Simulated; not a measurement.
# In4S7Mn2, r2SCAN: a self-consistent calculation at fixed positions

Program: an electronic-structure code (development build), plane waves with its own PAW datasets. The cell is a crystal's, with a point defect. It was generated, and needn't be a real material.

## Input

Lengths are in Å, energies in eV and positions fractional. Keys for the starting density, mixing and convergence are left out.

```yaml
crystal:
  lattice:
    - [-0.023615, 5.453197, 5.519692]
    - [5.44115, -0.000287, 5.496364]
    - [5.4437, 5.432419, -0.002837]
  atoms:
    - { symbol: In, position: [0.615074, 0.623967, 0.641387] }
    - { symbol: In, position: [0.133607, 0.554929, 0.668744] }
    - { symbol: In, position: [0.625054, 0.622264, 0.078223] }
    - { symbol: In, position: [0.593389, 0.158846, 0.643234] }
    - { symbol: S, position: [0.346667, 0.366397, 0.407854] }
    - { symbol: S, position: [0.440232, 0.821789, 0.871551] }
    - { symbol: S, position: [0.371052, 0.393714, 0.833592] }
    - { symbol: S, position: [0.860222, 0.41522, 0.361405] }
    - { symbol: S, position: [0.922131, 0.885189, 0.849157] }
    - { symbol: S, position: [0.403196, 0.821322, 0.402643] }
    - { symbol: S, position: [0.856898, 0.891832, 0.395714] }
    - { symbol: Mn, position: [0.020926, 0.964512, 0.972972] }
    - { symbol: Mn, position: [0.278378, 0.24084, 0.260321] }
kpoints:
  mp_grid: { grid: [3, 3, 3], shift: [0.0, 0.0, 0.5] }
magnetization:
  spin_polarized: false
scf:
  occupations: { method: fermi_dirac }
  lower_state_search: "off"
hamiltonian:
  pseudopotentials: { kind: paw }
  xc: r2scan
basis:
  ecutwfc: 500
```

## Result

- Free energy: -36592.1974 eV per cell, -2814.7844 eV per atom (its zero depends on the PAW datasets)
- Energy extrapolated to zero smearing: -36592.0125 eV per cell
- Valence electrons: 124
- k-points at the start of the run: 14
- Spin: not polarised

Electrons near each atom are the smooth valence density's integral over a sphere (radii in Å: In 1.40, S 1.32, Mn 1.40). The spheres may overlap, only waves up to 11 Å⁻¹ are summed, and the values aren't ionic charges.

| Atom | Electrons |
|---|---|
| In 1 | 11.47 |
| In 2 | 11.52 |
| In 3 | 11.52 |
| In 4 | 11.39 |
| S 5 | 5.46 |
| S 6 | 5.63 |
| S 7 | 5.59 |
| S 8 | 5.16 |
| S 9 | 5.61 |
| S 10 | 5.28 |
| S 11 | 5.15 |
| Mn 12 | 14.49 |
| Mn 13 | 14.09 |

Long-wave Fourier components of the smooth valence density, as its integral over the cell times exp(-iG·r), in electrons:

| h k l | d, Å | Re | Im |
|---|---|---|---|
| 1 0 0 | 6.341 | -11.1 | -4.20 |
| 0 0 1 | 6.309 | -3.97 | 9.88 |
| 0 1 0 | 6.305 | -5.88 | 5.69 |
| 1 1 1 | 6.304 | -0.69 | 2.48 |
| 1 1 0 | 5.509 | -2.29 | 6.46 |
| 0 1 1 | 5.454 | -0.42 | 8.76 |
| 1 0 1 | 5.443 | 3.93 | -1.64 |
| 1 0 -1 | 3.885 | 19.1 | 1.39 |
| 2 1 1 | 3.879 | 19.4 | 2.60 |
| 1 2 1 | 3.867 | 24.3 | 13.7 |
| 0 1 -1 | 3.865 | 25.0 | 12.0 |
| 1 -1 0 | 3.860 | 29.2 | -1.82 |
| 1 1 2 | 3.845 | 20.0 | -6.05 |
| 2 1 0 | 3.325 | 24.9 | 27.2 |

This state isn't known to be the ground state.
